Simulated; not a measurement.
# F2La2S2Br6C2H2, r2SCAN: a self-consistent calculation at fixed positions

Program: an electronic-structure code (development build), plane waves with its own PAW datasets. The cell is a stack of two films. It was generated, and needn't be a real material.

## Input

Lengths are in Å, energies in eV and positions fractional. Keys for the starting density, mixing and convergence are left out.

```yaml
crystal:
  lattice:
    - [7.225042, 0.060229, -0.046801]
    - [-0.050855, -5.969503, 0.03767]
    - [-0.062585, -0.05966, 9.432201]
  atoms:
    - { symbol: F, position: [0.0497, 0.743275, 0.070698] }
    - { symbol: F, position: [0.050257, 0.241176, 0.06949] }
    - { symbol: La, position: [0.283191, 0.490657, 0.206029] }
    - { symbol: La, position: [0.822402, 0.986914, 0.209083] }
    - { symbol: S, position: [0.698249, 0.488816, 0.207762] }
    - { symbol: S, position: [0.404288, 0.988193, 0.207218] }
    - { symbol: Br, position: [0.606809, 0.388821, 0.866657] }
    - { symbol: Br, position: [0.106021, 0.761307, 0.476321] }
    - { symbol: Br, position: [0.605487, 0.978314, 0.665237] }
    - { symbol: Br, position: [0.107547, 0.310111, 0.629149] }
    - { symbol: Br, position: [0.605529, 0.441036, 0.404121] }
    - { symbol: Br, position: [0.106677, 0.727188, 0.831229] }
    - { symbol: C, position: [0.690706, 0.102828, 0.852041] }
    - { symbol: C, position: [0.191302, 0.600711, 0.646341] }
    - { symbol: H, position: [0.835101, 0.100009, 0.850426] }
    - { symbol: H, position: [0.337132, 0.604255, 0.648048] }
kpoints:
  mp_grid: { grid: [3, 3, 2], shift: [0.5, 0.5, 0.5] }
magnetization:
  spin_polarized: false
scf:
  occupations: { method: gaussian, width: 0.0239 }
  lower_state_search: "off"
hamiltonian:
  pseudopotentials: { kind: paw }
  xc: r2scan
basis:
  ecutwfc: 500
```

## Result

- Free energy: -33258.8661 eV per cell, -2078.6791 eV per atom (its zero depends on the PAW datasets)
- Energy extrapolated to zero smearing: -33258.8661 eV per cell
- Valence electrons: 100
- k-points at the start of the run: 9
- Spin: not polarised

Electrons near each atom are the smooth valence density's integral over a sphere (radii in Å: F 0.96, La 1.40, S 1.32, Br 1.40, C 1.06, H 0.66). The spheres may overlap, only waves up to 11 Å⁻¹ are summed, and the values aren't ionic charges.

| Atom | Electrons |
|---|---|
| F 1 | 6.70 |
| F 2 | 6.67 |
| La 3 | 8.00 |
| La 4 | 7.97 |
| S 5 | 5.60 |
| S 6 | 5.22 |
| Br 7 | 6.32 |
| Br 8 | 6.23 |
| Br 9 | 6.14 |
| Br 10 | 6.31 |
| Br 11 | 6.41 |
| Br 12 | 6.10 |
| C 13 | 4.01 |
| C 14 | 4.12 |
| H 15 | 0.94 |
| H 16 | 0.92 |

Long-wave Fourier components of the smooth valence density, as its integral over the cell times exp(-iG·r), in electrons:

| h k l | d, Å | Re | Im |
|---|---|---|---|
| 0 0 1 | 9.431 | 8.87 | -11.4 |
| 1 0 0 | 7.224 | 8.48 | -2.95 |
| 0 1 0 | 5.968 | -5.74 | 1.18 |
| 1 0 -1 | 5.771 | 6.75 | 2.86 |
| 1 0 1 | 5.699 | 7.76 | 3.00 |
| 0 1 1 | 5.072 | 4.19 | -1.39 |
| 0 1 -1 | 5.015 | 2.33 | -5.21 |
| 0 0 2 | 4.715 | -12.4 | -15.4 |
| 1 -1 0 | 4.639 | -7.89 | 2.48 |
| 1 1 0 | 4.564 | 10.8 | 18.7 |
| 1 -1 -1 | 4.193 | 2.35 | 10.1 |
| 1 -1 1 | 4.134 | -0.59 | -11.4 |
| 1 1 1 | 4.110 | -1.06 | -1.26 |
| 1 1 -1 | 4.106 | 6.20 | 4.20 |

This state isn't known to be the ground state.
